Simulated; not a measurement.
# F6BaCd, PBE: a self-consistent calculation at fixed positions

Program: an electronic-structure code (development build), plane waves with its own PAW datasets. The cell is a known structure type with other elements put in, then strained and with its atoms displaced. It was generated, and needn't be a real material.

## Input

Lengths are in Å, energies in eV and positions fractional. Keys for the starting density, mixing and convergence are left out.

```yaml
crystal:
  lattice:
    - [4.841076, -0.033557, 0.098922]
    - [-0.609037, 5.120393, -0.011208]
    - [-0.4739, -0.686049, 4.785262]
  atoms:
    - { symbol: F, position: [0.270854, 0.26089, 0.846448] }
    - { symbol: F, position: [0.855831, 0.27209, 0.275361] }
    - { symbol: F, position: [0.281311, 0.867933, 0.293374] }
    - { symbol: F, position: [0.7407, 0.710149, 0.130867] }
    - { symbol: F, position: [0.729851, 0.142276, 0.730611] }
    - { symbol: F, position: [0.133598, 0.731621, 0.721818] }
    - { symbol: Ba, position: [0.508746, 0.499624, 0.499529] }
    - { symbol: Cd, position: [0.989689, 0.986682, 0.985604] }
kpoints:
  mp_grid: { grid: [4, 4, 4], shift: [0.0, 0.5, 0.5] }
magnetization:
  spin_polarized: false
scf:
  occupations: { method: fermi_dirac }
  lower_state_search: "off"
hamiltonian:
  pseudopotentials: { kind: paw }
  xc: pbe
basis:
  ecutwfc: 420
```

## Result

- Free energy: -19053.5401 eV per cell, -2381.6925 eV per atom (its zero depends on the PAW datasets)
- Energy extrapolated to zero smearing: -19053.3994 eV per cell
- Valence electrons: 72
- k-points at the start of the run: 32
- Spin: not polarised

Electrons near each atom are the smooth valence density's integral over a sphere (radii in Å: F 0.96, Ba 1.40, Cd 1.40). The spheres may overlap, only waves up to 11 Å⁻¹ are summed, and the values aren't ionic charges.

| Atom | Electrons |
|---|---|
| F 1 | 6.64 |
| F 2 | 6.64 |
| F 3 | 6.59 |
| F 4 | 6.67 |
| F 5 | 6.64 |
| F 6 | 6.67 |
| Ba 7 | 7.39 |
| Cd 8 | 19.22 |

Long-wave Fourier components of the smooth valence density, as its integral over the cell times exp(-iG·r), in electrons:

| h k l | d, Å | Re | Im |
|---|---|---|---|
| 0 1 0 | 5.064 | 15.1 | 0.94 |
| 0 0 1 | 4.794 | 13.7 | 2.20 |
| 1 0 0 | 4.783 | 15.3 | 1.80 |
| 0 1 -1 | 3.758 | 10.9 | -0.99 |
| 1 -1 0 | 3.742 | 11.3 | -2.50 |
| 1 0 -1 | 3.558 | 10.9 | 0.65 |
| 1 1 0 | 3.262 | 21.9 | 0.93 |
| 0 1 1 | 3.258 | 21.4 | 2.96 |
| 1 0 1 | 3.237 | 22.7 | 3.73 |
| 1 -1 1 | 2.995 | 19.7 | 1.48 |
| 1 1 -1 | 2.916 | 18.6 | 1.16 |
| 1 -1 -1 | 2.906 | 19.8 | -2.30 |
| 0 2 0 | 2.532 | -6.12 | 0.58 |
| 1 1 1 | 2.520 | -15.4 | 2.89 |

This state isn't known to be the ground state.
